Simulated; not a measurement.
# Bi2S4, r2SCAN: a self-consistent calculation at fixed positions

Program: an electronic-structure code (development build), plane waves with its own PAW datasets. The cell is a known structure type with other elements put in, then strained and with its atoms displaced. It was generated, and needn't be a real material.

## Input

Lengths are in Å, energies in eV and positions fractional. Keys for the starting density, mixing and convergence are left out.

```yaml
crystal:
  lattice:
    - [3.875996, 0.040293, -0.092312]
    - [0.040293, 3.653213, 0.035496]
    - [-0.263566, 0.101348, 10.747592]
  atoms:
    - { symbol: Bi, position: [0.232947, 0.67966, 0.240503] }
    - { symbol: Bi, position: [0.791543, 0.270272, 0.765215] }
    - { symbol: S, position: [0.231189, 0.261832, 0.379156] }
    - { symbol: S, position: [0.300921, 0.166975, 0.875029] }
    - { symbol: S, position: [0.811129, 0.739745, 0.600428] }
    - { symbol: S, position: [0.786441, 0.674039, 0.104673] }
kpoints:
  mp_grid: { grid: [5, 5, 2], shift: [0.0, 0.0, 0.0] }
magnetization:
  spin_polarized: false
scf:
  occupations: { method: fermi_dirac }
  lower_state_search: "off"
hamiltonian:
  pseudopotentials: { kind: paw }
  xc: r2scan
basis:
  ecutwfc: 500
```

## Result

- Free energy: -28441.1422 eV per cell, -4740.1904 eV per atom (its zero depends on the PAW datasets)
- Energy extrapolated to zero smearing: -28441.0835 eV per cell
- Valence electrons: 54
- k-points at the start of the run: 26
- Spin: not polarised

Electrons near each atom are the smooth valence density's integral over a sphere (radii in Å: Bi 1.40, S 1.32). The spheres may overlap, only waves up to 11 Å⁻¹ are summed, and the values aren't ionic charges.

| Atom | Electrons |
|---|---|
| Bi 1 | 13.32 |
| Bi 2 | 13.10 |
| S 3 | 5.60 |
| S 4 | 5.59 |
| S 5 | 5.24 |
| S 6 | 5.48 |

Long-wave Fourier components of the smooth valence density, as its integral over the cell times exp(-iG·r), in electrons:

| h k l | d, Å | Re | Im |
|---|---|---|---|
| 0 0 1 | 10.737 | 1.97 | -0.06 |
| 0 0 2 | 5.368 | -20.4 | 1.11 |
| 1 0 0 | 3.872 | 5.01 | -0.50 |
| 1 0 -1 | 3.700 | 17.0 | -0.03 |
| 0 1 0 | 3.652 | -5.55 | -0.77 |
| 1 0 1 | 3.587 | -18.8 | 1.17 |
| 0 0 3 | 3.579 | -4.67 | 0.17 |
| 0 1 1 | 3.479 | 16.5 | 4.45 |
| 0 1 -1 | 3.437 | -16.3 | -5.10 |
| 1 0 -2 | 3.215 | -11.1 | 3.77 |
| 1 0 2 | 3.070 | 5.59 | -0.26 |
| 0 1 2 | 3.048 | 16.5 | 4.54 |
| 0 1 -2 | 2.992 | -8.26 | -0.74 |
| 1 0 -3 | 2.694 | -13.2 | 0.61 |

This state isn't known to be the ground state.
